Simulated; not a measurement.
# Ca2CuO3, a composed functional: a self-consistent calculation at fixed positions

Program: an electronic-structure code (development build), plane waves with its own PAW datasets. The cell is strained, with displaced atoms. It was generated, and needn't be a real material.

## Input

Lengths are in Å, energies in eV and positions fractional. Keys for the starting density, mixing and convergence are left out.

```yaml
crystal:
  lattice:
    - [-0.003219, 0.002392, 3.19756]
    - [-0.003554, -3.708709, -0.002774]
    - [6.014593, 1.858913, -1.603437]
  atoms:
    - { symbol: Ca, position: [0.645771, 0.12483, 0.280656] }
    - { symbol: Ca, position: [0.339386, 0.851248, 0.697288] }
    - { symbol: Cu, position: [0.016602, 0.504575, 0.007593], spin: 1.0 }
    - { symbol: O, position: [0.827765, 0.337396, 0.687182] }
    - { symbol: O, position: [0.165657, 0.665147, 0.316676] }
    - { symbol: O, position: [0.011035, 0.992548, 0.992224] }
kpoints:
  mp_grid: { grid: [6, 5, 3], shift: [0, 0, 0] }
magnetization:
  spin_polarized: true
scf:
  occupations: { method: fermi_dirac, width: 0.0208 }
hamiltonian:
  pseudopotentials: { kind: paw }
  xc:
    exchange: pbe
    correlation: pbe
    exx: { coeff: 0.231, omega: 0.109 }
basis:
  ecutwfc: 420
```

## Result

- Free energy: -11966.1885 eV per cell, -1994.3647 eV per atom (its zero depends on the PAW datasets)
- Energy extrapolated to zero smearing: -11966.1881 eV per cell
- Valence electrons: 57
- k-points at the start of the run: 46
- Spin: collinear
- Total spin moment of the cell: about 0.2 μB

Electrons near each atom are the smooth valence density's integral over a sphere (radii in Å: Ca 1.40, Cu 1.40, O 0.95). The spheres may overlap, only waves up to 11 Å⁻¹ are summed, and the values aren't ionic charges. The spin moments are the program's own, from other spheres that don't overlap.

| Atom | Electrons | Spin moment, μB |
|---|---|---|
| Ca 1 | 8.65 | 0.00 |
| Ca 2 | 8.68 | 0.00 |
| Cu 3 | 19.79 | 0.15 |
| O 4 | 5.70 | 0.01 |
| O 5 | 5.74 | 0.02 |
| O 6 | 5.81 | 0.03 |

Long-wave Fourier components of the smooth valence density, as its integral over the cell times exp(-iG·r), in electrons:

| h k l | d, Å | Re | Im |
|---|---|---|---|
| 0 0 1 | 6.011 | 14.3 | -0.77 |
| 0 1 -1 | 3.546 | -9.09 | -0.29 |
| 0 1 0 | 3.542 | -7.27 | 1.35 |
| 1 0 -1 | 3.092 | 17.5 | -1.01 |
| 1 0 0 | 3.089 | 17.1 | -2.08 |
| 0 0 2 | 3.006 | 2.89 | -2.17 |
| 0 1 -2 | 2.725 | -11.0 | -0.39 |
| 0 1 1 | 2.719 | -10.3 | -0.05 |
| 1 0 -2 | 2.502 | 18.1 | -1.90 |
| 1 0 1 | 2.497 | 18.0 | -1.13 |
| 1 -1 0 | 2.424 | -26.0 | 0.57 |
| 1 1 -1 | 2.420 | -25.9 | 0.16 |
| 1 -1 -1 | 2.248 | -4.95 | -0.28 |
| 1 -1 1 | 2.248 | -2.74 | 1.46 |

A later search on this cell and these settings reached a state 48 meV per atom lower, so the state above isn't the ground state.
